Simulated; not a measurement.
# CaK2C2O6Se, r2SCAN: a self-consistent calculation at fixed positions

Program: an electronic-structure code (development build), plane waves with its own PAW datasets. The cell is a crystal's, with a point defect. It was generated, and needn't be a real material.

## Input

Lengths are in Å, energies in eV and positions fractional. Keys for the starting density, mixing and convergence are left out.

```yaml
crystal:
  lattice:
    - [2.862179, 4.924258, -0.002089]
    - [-2.817439, 4.898428, -0.021626]
    - [0.00702, -3.289601, 6.387868]
  atoms:
    - { symbol: Ca, position: [0.01646, 0.004068, 0.997517] }
    - { symbol: K, position: [0.232743, 0.21069, 0.647219] }
    - { symbol: K, position: [0.764888, 0.794476, 0.35069] }
    - { symbol: C, position: [0.579009, 0.586164, 0.753575] }
    - { symbol: C, position: [0.414428, 0.4122, 0.24177] }
    - { symbol: O, position: [0.725308, 0.312853, 0.745464] }
    - { symbol: O, position: [0.720577, 0.714815, 0.756659] }
    - { symbol: O, position: [0.321419, 0.726635, 0.760276] }
    - { symbol: O, position: [0.260417, 0.70739, 0.249774] }
    - { symbol: O, position: [0.705894, 0.288248, 0.258354] }
    - { symbol: O, position: [0.263901, 0.28868, 0.235723] }
    - { symbol: Se, position: [0.434951, 0.455527, 0.479047] }
kpoints:
  mp_grid: { grid: [4, 4, 3], shift: [0.0, 0.0, 0.0] }
magnetization:
  spin_polarized: false
scf:
  occupations: { method: fermi_dirac }
  lower_state_search: "off"
hamiltonian:
  pseudopotentials: { kind: paw }
  xc: r2scan
basis:
  ecutwfc: 500
```

## Result

- Free energy: -14291.4017 eV per cell, -1190.9501 eV per atom (its zero depends on the PAW datasets)
- Energy extrapolated to zero smearing: -14291.2889 eV per cell
- Valence electrons: 88
- k-points at the start of the run: 26
- Spin: not polarised

Electrons near each atom are the smooth valence density's integral over a sphere (radii in Å: Ca 1.40, K 1.40, C 1.06, O 0.95, Se 1.40). The spheres may overlap, only waves up to 11 Å⁻¹ are summed, and the values aren't ionic charges.

| Atom | Electrons |
|---|---|
| Ca 1 | 8.37 |
| K 2 | 7.85 |
| K 3 | 7.85 |
| C 4 | 6.07 |
| C 5 | 5.71 |
| O 6 | 5.94 |
| O 7 | 5.93 |
| O 8 | 6.03 |
| O 9 | 5.80 |
| O 10 | 5.81 |
| O 11 | 6.05 |
| Se 12 | 17.05 |

Long-wave Fourier components of the smooth valence density, as its integral over the cell times exp(-iG·r), in electrons:

| h k l | d, Å | Re | Im |
|---|---|---|---|
| 0 0 1 | 6.380 | -14.1 | -1.83 |
| 1 0 0 | 4.784 | -15.2 | -5.92 |
| 1 1 -1 | 4.763 | -14.2 | -7.92 |
| 0 1 0 | 4.735 | -15.0 | -3.56 |
| 1 0 -1 | 4.381 | 22.1 | 3.61 |
| 0 1 -1 | 4.375 | 21.2 | 2.48 |
| 1 1 0 | 4.361 | 18.6 | 5.67 |
| 1 0 1 | 3.442 | 12.0 | 3.02 |
| 1 1 -2 | 3.436 | 10.6 | 4.31 |
| 0 1 1 | 3.408 | 11.6 | 5.01 |
| 0 0 2 | 3.190 | -18.5 | 3.30 |
| 0 1 -2 | 3.028 | 15.3 | -1.31 |
| 1 0 -2 | 3.020 | 14.2 | -2.40 |
| 1 1 1 | 3.012 | 16.5 | -8.90 |

This state isn't known to be the ground state.
